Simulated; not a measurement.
# Cu3NiSi2S7, PBE: a self-consistent calculation at fixed positions

Program: an electronic-structure code (development build), plane waves with its own PAW datasets. The cell is a crystal's, with a point defect. It was generated, and needn't be a real material.

## Input

Lengths are in Å, energies in eV and positions fractional. Keys for the starting density, mixing and convergence are left out.

```yaml
crystal:
  lattice:
    - [-0.068242, 5.290676, -0.038739]
    - [5.878333, -2.71952, 0.049751]
    - [1.210132, 0.042946, -8.241116]
  atoms:
    - { symbol: Cu, position: [0.687016, 0.399426, 0.843467] }
    - { symbol: Cu, position: [0.300175, 0.561026, 0.150713] }
    - { symbol: Ni, position: [0.939658, 0.994251, 0.001293] }
    - { symbol: Cu, position: [0.902053, 0.67514, 0.449071] }
    - { symbol: Si, position: [0.416418, 0.818129, 0.698639] }
    - { symbol: Si, position: [0.608072, 0.177407, 0.293678] }
    - { symbol: S, position: [0.057023, 0.535155, 0.644179] }
    - { symbol: S, position: [0.512263, 0.42363, 0.355367] }
    - { symbol: S, position: [0.333835, 0.137782, 0.774235] }
    - { symbol: S, position: [0.142211, 0.819266, 0.230244] }
    - { symbol: S, position: [0.684829, 0.765656, 0.914444] }
    - { symbol: S, position: [0.897561, 0.265215, 0.12407] }
    - { symbol: S, position: [0.679656, 0.991651, 0.497764] }
kpoints:
  mp_grid: { grid: [4, 3, 3], shift: [0.5, 0.0, 0.5] }
magnetization:
  spin_polarized: false
scf:
  occupations: { method: fermi_dirac }
  lower_state_search: "off"
hamiltonian:
  pseudopotentials: { kind: paw }
  xc: pbe
basis:
  ecutwfc: 420
```

## Result

- Free energy: -33301.7831 eV per cell, -2561.6756 eV per atom (its zero depends on the PAW datasets)
- Energy extrapolated to zero smearing: -33301.6373 eV per cell
- Valence electrons: 125
- k-points at the start of the run: 18
- Spin: not polarised

Electrons near each atom are the smooth valence density's integral over a sphere (radii in Å: Cu 1.40, Ni 1.38, Si 1.40, S 1.32). The spheres may overlap, only waves up to 11 Å⁻¹ are summed, and the values aren't ionic charges.

| Atom | Electrons |
|---|---|
| Cu 1 | 18.63 |
| Cu 2 | 18.59 |
| Ni 3 | 18.24 |
| Cu 4 | 19.02 |
| Si 5 | 3.77 |
| Si 6 | 4.35 |
| S 7 | 5.57 |
| S 8 | 5.60 |
| S 9 | 5.36 |
| S 10 | 5.40 |
| S 11 | 6.13 |
| S 12 | 5.74 |
| S 13 | 5.62 |

Long-wave Fourier components of the smooth valence density, as its integral over the cell times exp(-iG·r), in electrons:

| h k l | d, Å | Re | Im |
|---|---|---|---|
| 0 0 1 | 8.247 | 16.6 | -6.67 |
| 0 1 0 | 5.785 | -18.4 | 12.1 |
| 0 1 1 | 5.083 | 21.2 | -9.85 |
| 1 -1 0 | 4.861 | 6.43 | -11.0 |
| 1 0 0 | 4.761 | 13.2 | 17.5 |
| 0 1 -1 | 4.451 | -6.74 | -18.9 |
| 1 -1 -1 | 4.274 | -5.41 | 23.1 |
| 1 0 1 | 4.255 | -19.7 | -9.87 |
| 0 0 2 | 4.123 | 10.1 | 8.72 |
| 1 -1 1 | 4.106 | 31.8 | 19.0 |
| 1 0 -1 | 4.003 | 17.0 | 3.90 |
| 0 1 2 | 3.605 | 23.7 | 13.9 |
| 1 0 2 | 3.232 | -7.86 | 16.3 |
| 1 -1 -2 | 3.218 | -21.4 | -6.38 |

This state isn't known to be the ground state.
